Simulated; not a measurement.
# P2In2, PBE: a self-consistent calculation at fixed positions

Program: an electronic-structure code (development build), plane waves with its own PAW datasets. The cell is strained, with displaced atoms. It was generated, and needn't be a real material.

## Input

Lengths are in Å, energies in eV and positions fractional. Keys for the starting density, mixing and convergence are left out.

```yaml
crystal:
  lattice:
    - [-2.991512, 0.076486, 3.012717]
    - [2.886922, 0.087746, 2.908127]
    - [0.01126, 5.700009, 0.164232]
  atoms:
    - { symbol: P, position: [0.035132, 0.425388, 0.263643] }
    - { symbol: P, position: [0.472869, 0.011616, 0.738396] }
    - { symbol: In, position: [0.014119, 0.996002, 0.001425] }
    - { symbol: In, position: [0.545518, 0.48211, 0.490493] }
kpoints:
  mp_grid: { grid: [4, 5, 3], shift: [0.5, 0.5, 0.0] }
magnetization:
  spin_polarized: false
scf:
  occupations: { method: fermi_dirac }
  lower_state_search: "off"
hamiltonian:
  pseudopotentials: { kind: paw }
  xc: pbe
basis:
  ecutwfc: 420
```

## Result

- Free energy: -12707.1964 eV per cell, -3176.7991 eV per atom (its zero depends on the PAW datasets)
- Energy extrapolated to zero smearing: -12707.1964 eV per cell
- Valence electrons: 36
- k-points at the start of the run: 30
- Spin: not polarised

Electrons near each atom are the smooth valence density's integral over a sphere (radii in Å: P 1.39, In 1.40). The spheres may overlap, only waves up to 11 Å⁻¹ are summed, and the values aren't ionic charges.

| Atom | Electrons |
|---|---|
| P 1 | 4.67 |
| P 2 | 4.64 |
| In 3 | 11.61 |
| In 4 | 11.67 |

Long-wave Fourier components of the smooth valence density, as its integral over the cell times exp(-iG·r), in electrons:

| h k l | d, Å | Re | Im |
|---|---|---|---|
| 0 0 1 | 5.693 | -0.58 | -0.72 |
| 1 0 0 | 4.243 | 0.33 | 0.66 |
| 0 1 0 | 4.095 | 0.37 | -2.36 |
| 1 0 1 | 3.464 | 16.5 | -7.34 |
| 0 1 1 | 3.394 | 15.6 | 6.07 |
| 1 0 -1 | 3.344 | 16.0 | 1.10 |
| 0 1 -1 | 3.259 | 16.9 | -3.26 |
| 1 1 0 | 2.955 | 11.3 | -2.35 |
| 1 -1 0 | 2.938 | 11.2 | -3.05 |
| 0 0 2 | 2.847 | 11.2 | 0.76 |
| 1 1 1 | 2.686 | 0.00 | 0.28 |
| 1 -1 -1 | 2.616 | -0.28 | 2.43 |
| 1 -1 1 | 2.605 | 1.57 | 1.12 |
| 1 1 -1 | 2.564 | 0.54 | 1.19 |

This state isn't known to be the ground state.
